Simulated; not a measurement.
# C2SF2, a composed functional: a self-consistent calculation at fixed positions

Program: an electronic-structure code (development build), plane waves with its own PAW datasets. The system is an isolated atom, molecule or cluster in a periodic box.

## Input

Lengths are in Å, energies in eV and positions fractional. Keys for the starting density, mixing and convergence are left out.

```yaml
crystal:
  lattice:
    - [10.813848, 0.0, 0.0]
    - [0.0, 14.19563, 0.0]
    - [0.0, 0.0, 12.448658]
  atoms:
    - { symbol: C, position: [0.506703634, 0.476458846, 0.441530613] }
    - { symbol: S, position: [0.5356197, 0.353752383, 0.475263339] }
    - { symbol: C, position: [0.485521878, 0.557658103, 0.425406766] }
    - { symbol: F, position: [0.484974475, 0.354659098, 0.596604061] }
    - { symbol: F, position: [0.4643803, 0.646247617, 0.403395939] }
kpoints:
  mp_grid: { grid: [1, 1, 1], shift: [0.0, 0.0, 0.0] }
magnetization:
  spin_polarized: false
scf:
  occupations: { method: gaussian, width: 0.0824 }
  lower_state_search: "off"
hamiltonian:
  pseudopotentials: { kind: paw }
  xc: { exchange: rpw86, correlation: none }
basis:
  ecutwfc: 420
```

## Result

- Free energy: -3005.8484 eV per cell, -601.1697 eV per atom (its zero depends on the PAW datasets)
- Energy extrapolated to zero smearing: -3005.8484 eV per cell
- Valence electrons: 28
- k-points at the start of the run: 1
- Spin: not polarised

Electrons near each atom are the smooth valence density's integral over a sphere (radii in Å: C 1.06, S 1.32, F 0.96). The spheres may overlap, only waves up to 11 Å⁻¹ are summed, and the values aren't ionic charges.

| Atom | Electrons |
|---|---|
| C 1 | 4.45 |
| S 2 | 5.90 |
| C 3 | 4.98 |
| F 4 | 6.74 |
| F 5 | 6.80 |

Long-wave Fourier components of the smooth valence density, as its integral over the cell times exp(-iG·r), in electrons:

| h k l | d, Å | Re | Im |
|---|---|---|---|
| 0 1 0 | 14.196 | -19.4 | -3.78 |
| 0 0 1 | 12.449 | -23.9 | -3.94 |
| 1 0 0 | 10.814 | -26.5 | -1.14 |
| 0 1 1 | 9.360 | 22.6 | 6.98 |
| 0 1 -1 | 9.360 | 10.8 | 0.25 |
| 1 1 0 | 8.602 | 20.1 | 4.23 |
| 1 -1 0 | 8.602 | 16.7 | -2.76 |
| 1 0 1 | 8.164 | 22.2 | 4.38 |
| 1 0 -1 | 8.164 | 23.0 | -2.88 |
| 0 2 0 | 7.098 | 1.38 | 3.71 |
| 1 1 1 | 7.077 | -22.7 | -8.08 |
| 1 1 -1 | 7.077 | -11.9 | 0.45 |
| 1 -1 1 | 7.077 | -8.25 | 0.84 |
| 1 -1 -1 | 7.077 | -20.2 | 4.83 |

This state isn't known to be the ground state.
